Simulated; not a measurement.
# K2Yb2Si2S8, PBE: a self-consistent calculation at fixed positions

Program: an electronic-structure code (development build), plane waves with its own PAW datasets. The cell matches entry 8102900 of the Crystallography Open Database, at 0.981 times its volume per atom.

## Input

Lengths are in Å, energies in eV and positions fractional. Keys for the starting density, mixing and convergence are left out.

```yaml
crystal:
  lattice:
    - [6.274778, 0.0, 0.0]
    - [0.0, 6.514205, 0.0]
    - [-2.643732, 0.0, 8.094255]
  atoms:
    - { symbol: K, position: [0.2699, 0.1877, 0.0642] }
    - { symbol: K, position: [0.7301, 0.6877, 0.9358] }
    - { symbol: Yb, position: [0.23071, 0.16631, 0.54946] }
    - { symbol: Yb, position: [0.76929, 0.66631, 0.45054] }
    - { symbol: Si, position: [0.2179, 0.7034, 0.326] }
    - { symbol: Si, position: [0.7821, 0.2034, 0.674] }
    - { symbol: S, position: [0.0175, 0.4392, 0.2998] }
    - { symbol: S, position: [0.9825, 0.9392, 0.7002] }
    - { symbol: S, position: [0.9751, 0.9384, 0.2815] }
    - { symbol: S, position: [0.0249, 0.4384, 0.7185] }
    - { symbol: S, position: [0.5833, 0.2025, 0.8298] }
    - { symbol: S, position: [0.4167, 0.7025, 0.1702] }
    - { symbol: S, position: [0.4254, 0.7592, 0.569] }
    - { symbol: S, position: [0.5746, 0.2592, 0.431] }
kpoints:
  mp_grid: { grid: [3, 3, 3], shift: [0.5, 0.5, 0.0] }
magnetization:
  spin_polarized: false
scf:
  occupations: { method: fermi_dirac }
  lower_state_search: "off"
hamiltonian:
  pseudopotentials: { kind: paw }
  xc: pbe
basis:
  ecutwfc: 420
```

## Result

- Free energy: -39171.2326 eV per cell, -2797.9452 eV per atom (its zero depends on the PAW datasets)
- Energy extrapolated to zero smearing: -39170.9649 eV per cell
- Valence electrons: 122
- k-points at the start of the run: 10
- Spin: not polarised

Electrons near each atom are the smooth valence density's integral over a sphere (radii in Å: K 1.40, Yb 1.40, Si 1.40, S 1.32). The spheres may overlap, only waves up to 11 Å⁻¹ are summed, and the values aren't ionic charges.

| Atom | Electrons |
|---|---|
| K 1 | 7.82 |
| K 2 | 7.82 |
| Yb 3 | 22.00 |
| Yb 4 | 22.00 |
| Si 5 | 4.32 |
| Si 6 | 4.32 |
| S 7 | 5.49 |
| S 8 | 5.49 |
| S 9 | 5.48 |
| S 10 | 5.48 |
| S 11 | 5.46 |
| S 12 | 5.46 |
| S 13 | 5.48 |
| S 14 | 5.48 |

Long-wave Fourier components of the smooth valence density, as its integral over the cell times exp(-iG·r), in electrons:

| h k l | d, Å | Re | Im |
|---|---|---|---|
| 0 0 1 | 8.094 | -40.9 | 0.00 |
| 1 0 0 | 5.965 | 6.57 | 0.00 |
| 1 0 -1 | 5.725 | -8.41 | 0.00 |
| 0 1 1 | 5.075 | 13.9 | 7.77 |
| 0 1 -1 | 5.075 | -13.9 | -7.77 |
| 1 1 0 | 4.399 | -34.6 | -20.2 |
| 1 -1 0 | 4.399 | 34.6 | -20.2 |
| 1 1 -1 | 4.300 | 18.0 | 14.6 |
| 1 -1 -1 | 4.300 | -18.0 | 14.6 |
| 1 0 1 | 4.217 | -5.50 | 0.00 |
| 0 0 2 | 4.047 | 24.6 | 0.00 |
| 1 0 -2 | 3.970 | 21.7 | 0.00 |
| 1 1 1 | 3.540 | 17.1 | 12.1 |
| 1 -1 1 | 3.540 | -17.1 | 12.1 |

This state isn't known to be the ground state.
